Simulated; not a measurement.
# Zr3Sn, PBE with spin-orbit coupling: a self-consistent calculation at fixed positions

Program: an electronic-structure code (development build), plane waves with its own PAW datasets. The cell is a known structure type with other elements put in, then strained and with its atoms displaced. It was generated, and needn't be a real material.

## Input

Lengths are in Å, energies in eV and positions fractional. Keys for the starting density, mixing and convergence are left out.

```yaml
crystal:
  lattice:
    - [4.255285, -0.073384, 0.003139]
    - [-0.073384, 4.405136, -0.016423]
    - [0.003139, -0.016423, 4.410989]
  atoms:
    - { symbol: Zr, position: [0.02528, 0.483076, 0.522136] }
    - { symbol: Zr, position: [0.464742, 0.01945, 0.474261] }
    - { symbol: Zr, position: [0.429115, 0.476293, 0.033092] }
    - { symbol: Sn, position: [0.996726, 0.000976, 0.045534] }
kpoints:
  mp_grid: { grid: [4, 4, 4], shift: [0.0, 0.5, 0.5] }
magnetization:
  noncollinear: true
  spin_orbit: true
scf:
  occupations: { method: fermi_dirac }
hamiltonian:
  pseudopotentials: { kind: paw_fr }
  xc: pbe
basis:
  ecutwfc: 420
```

## Result

- Free energy: -18580.4305 eV per cell, -4645.1076 eV per atom (its zero depends on the PAW datasets)
- Energy extrapolated to zero smearing: -18580.3593 eV per cell
- Valence electrons: 50
- k-points at the start of the run: 32
- Spin: spinor wavefunctions, with every site's spin moment under 0.01 μB

Electrons near each atom are the smooth valence density's integral over a sphere (radii in Å: Zr 1.40, Sn 1.40). The spheres may overlap, only waves up to 11 Å⁻¹ are summed, and the values aren't ionic charges.

| Atom | Electrons |
|---|---|
| Zr 1 | 10.31 |
| Zr 2 | 10.31 |
| Zr 3 | 10.34 |
| Sn 4 | 12.61 |

Long-wave Fourier components of the smooth valence density, as its integral over the cell times exp(-iG·r), in electrons:

| h k l | d, Å | Re | Im |
|---|---|---|---|
| 0 0 1 | 4.411 | 1.72 | -5.00 |
| 0 1 0 | 4.403 | 2.21 | -3.30 |
| 1 0 0 | 4.253 | 3.05 | -6.56 |
| 0 1 -1 | 3.128 | 2.44 | 3.45 |
| 1 -1 0 | 3.112 | 2.63 | 1.59 |
| 0 1 1 | 3.105 | 1.96 | -2.51 |
| 1 0 1 | 3.064 | 2.00 | 0.50 |
| 1 0 -1 | 3.060 | 3.18 | -0.70 |
| 1 1 0 | 3.009 | 1.28 | 3.23 |
| 1 -1 1 | 2.550 | 20.1 | -0.91 |
| 1 -1 -1 | 2.536 | 20.1 | 4.69 |
| 1 1 -1 | 2.490 | 18.9 | 5.45 |
| 1 1 1 | 2.481 | 19.7 | 0.24 |
| 0 0 2 | 2.205 | 15.6 | -4.49 |

This state isn't known to be the ground state.
